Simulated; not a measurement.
# Fe4Cr4P4, r2SCAN: a self-consistent calculation at fixed positions

Program: an electronic-structure code (development build), plane waves with its own PAW datasets. The cell is a slab in vacuum. It was generated, and needn't be a real material.

## Input

Lengths are in Å, energies in eV and positions fractional. Keys for the starting density, mixing and convergence are left out.

```yaml
crystal:
  lattice:
    - [6.682358, 0.0, 0.0]
    - [-0.00203, -6.626, 0.0]
    - [0.0, 0.0, 14.093213]
  atoms:
    - { symbol: Fe, position: [0.151249, 0.566032, 0.005794] }
    - { symbol: Fe, position: [0.429111, 0.061129, 0.062981] }
    - { symbol: Fe, position: [0.804988, 0.933658, 0.109144] }
    - { symbol: Fe, position: [0.09822, 0.45389, 0.17886] }
    - { symbol: Cr, position: [0.072449, 0.168906, 0.026827] }
    - { symbol: Cr, position: [0.513999, 0.651364, 0.034711] }
    - { symbol: Cr, position: [0.709639, 0.344354, 0.139598] }
    - { symbol: Cr, position: [0.159466, 0.84288, 0.146404] }
    - { symbol: P, position: [0.86847, 0.612725, 0.084107] }
    - { symbol: P, position: [0.006977, 0.116896, 0.204628] }
    - { symbol: P, position: [0.526186, 0.882814, 0.205136] }
    - { symbol: P, position: [0.348348, 0.376513, 0.095429] }
kpoints:
  mp_grid: { grid: [3, 3, 1], shift: [0.0, 0.5, 0.0] }
magnetization:
  spin_polarized: false
scf:
  occupations: { method: gaussian, width: 0.018 }
  lower_state_search: "off"
hamiltonian:
  pseudopotentials: { kind: paw }
  xc: r2scan
basis:
  ecutwfc: 500
```

## Result

- Free energy: -34494.0667 eV per cell, -2874.5056 eV per atom (its zero depends on the PAW datasets)
- Energy extrapolated to zero smearing: -34494.0656 eV per cell
- Valence electrons: 140
- k-points at the start of the run: 5
- Spin: not polarised

Electrons near each atom are the smooth valence density's integral over a sphere (radii in Å: Fe 1.40, Cr 1.40, P 1.39). The spheres may overlap, only waves up to 11 Å⁻¹ are summed, and the values aren't ionic charges.

| Atom | Electrons |
|---|---|
| Fe 1 | 15.81 |
| Fe 2 | 15.69 |
| Fe 3 | 16.03 |
| Fe 4 | 15.97 |
| Cr 5 | 13.06 |
| Cr 6 | 13.18 |
| Cr 7 | 13.22 |
| Cr 8 | 13.37 |
| P 9 | 5.15 |
| P 10 | 4.72 |
| P 11 | 4.28 |
| P 12 | 5.26 |

Long-wave Fourier components of the smooth valence density, as its integral over the cell times exp(-iG·r), in electrons:

| h k l | d, Å | Re | Im |
|---|---|---|---|
| 0 0 1 | 14.093 | 104 | -71.8 |
| 0 0 2 | 7.047 | 33.6 | -84.8 |
| 1 0 0 | 6.682 | 15.2 | -15.8 |
| 0 1 0 | 6.626 | -1.56 | 1.35 |
| 1 0 1 | 6.038 | 5.19 | -25.1 |
| 1 0 -1 | 6.038 | 8.17 | -2.27 |
| 0 1 1 | 5.996 | -2.55 | -0.30 |
| 0 1 -1 | 5.996 | 0.23 | 5.05 |
| 1 0 2 | 4.849 | -6.80 | -18.6 |
| 1 0 -2 | 4.849 | -9.89 | -4.10 |
| 0 1 2 | 4.827 | -1.22 | -3.38 |
| 0 1 -2 | 4.827 | 0.10 | 11.0 |
| 1 -1 0 | 4.706 | -11.8 | 15.7 |
| 1 1 0 | 4.704 | -5.74 | 3.95 |

This state isn't known to be the ground state.
